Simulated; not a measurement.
# ONCH3, PBE: a self-consistent calculation at fixed positions

Program: an electronic-structure code (development build), plane waves with its own PAW datasets. The system is an isolated atom, molecule or cluster in a periodic box.

## Input

Lengths are in Å, energies in eV and positions fractional. Keys for the starting density, mixing and convergence are left out.

```yaml
crystal:
  lattice:
    - [11.29673, 0.0, 0.0]
    - [0.0, 12.068675, 0.0]
    - [0.0, 0.0, 10.444599]
  atoms:
    - { symbol: O, position: [0.471541315, 0.394220134, 0.508712529], spin: 0.3333 }
    - { symbol: "N", position: [0.481960058, 0.493302819, 0.575719242], spin: 0.3333 }
    - { symbol: C, position: [0.559739349, 0.563359615, 0.510124348], spin: 0.3333 }
    - { symbol: H, position: [0.403350089, 0.360527054, 0.559703483] }
    - { symbol: H, position: [0.563805522, 0.639472946, 0.557493039] }
    - { symbol: H, position: [0.596649911, 0.541346619, 0.424280758] }
kpoints:
  mp_grid: { grid: [1, 1, 1], shift: [0.0, 0.0, 0.0] }
magnetization:
  spin_polarized: true
scf:
  occupations: { method: fermi_dirac }
hamiltonian:
  pseudopotentials: { kind: paw }
  xc: pbe
basis:
  ecutwfc: 420
total_charge: 1
```

## Result

- Free energy: -1239.3630 eV per cell, -206.5605 eV per atom (its zero depends on the PAW datasets)
- Energy extrapolated to zero smearing: -1239.3583 eV per cell
- Valence electrons: 17
- k-points at the start of the run: 1
- Spin: collinear
- Total spin moment of the cell: about 1.0 μB

Electrons near each atom are the smooth valence density's integral over a sphere (radii in Å: O 0.95, N 1.02, C 1.06, H 0.66). The spheres may overlap, only waves up to 11 Å⁻¹ are summed, and the values aren't ionic charges. The spin moments are the program's own, from other spheres that don't overlap.

| Atom | Electrons | Spin moment, μB |
|---|---|---|
| O 1 | 5.76 | 0.17 |
| N 2 | 5.15 | 0.09 |
| C 3 | 4.44 | 0.07 |
| H 4 | 0.89 | 0.00 |
| H 5 | 0.91 | 0.00 |
| H 6 | 0.93 | 0.00 |

Long-wave Fourier components of the smooth valence density, as its integral over the cell times exp(-iG·r), in electrons:

| h k l | d, Å | Re | Im |
|---|---|---|---|
| 0 1 0 | 12.069 | -14.5 | -2.04 |
| 1 0 0 | 11.297 | -15.8 | 0.16 |
| 0 0 1 | 10.445 | -15.7 | 2.88 |
| 1 1 0 | 8.247 | 11.8 | 1.81 |
| 1 -1 0 | 8.247 | 15.2 | -2.30 |
| 0 1 1 | 7.898 | 13.5 | -0.57 |
| 0 1 -1 | 7.898 | 13.1 | 4.58 |
| 1 0 1 | 7.669 | 15.0 | -2.93 |
| 1 0 -1 | 7.669 | 14.1 | 2.59 |
| 1 1 1 | 6.473 | -11.4 | 0.54 |
| 1 1 -1 | 6.473 | -10.1 | -4.07 |
| 1 -1 1 | 6.473 | -14.3 | 4.93 |
| 1 -1 -1 | 6.473 | -13.8 | -0.39 |
| 0 2 0 | 6.034 | 8.49 | 2.76 |

This state isn't known to be the ground state.
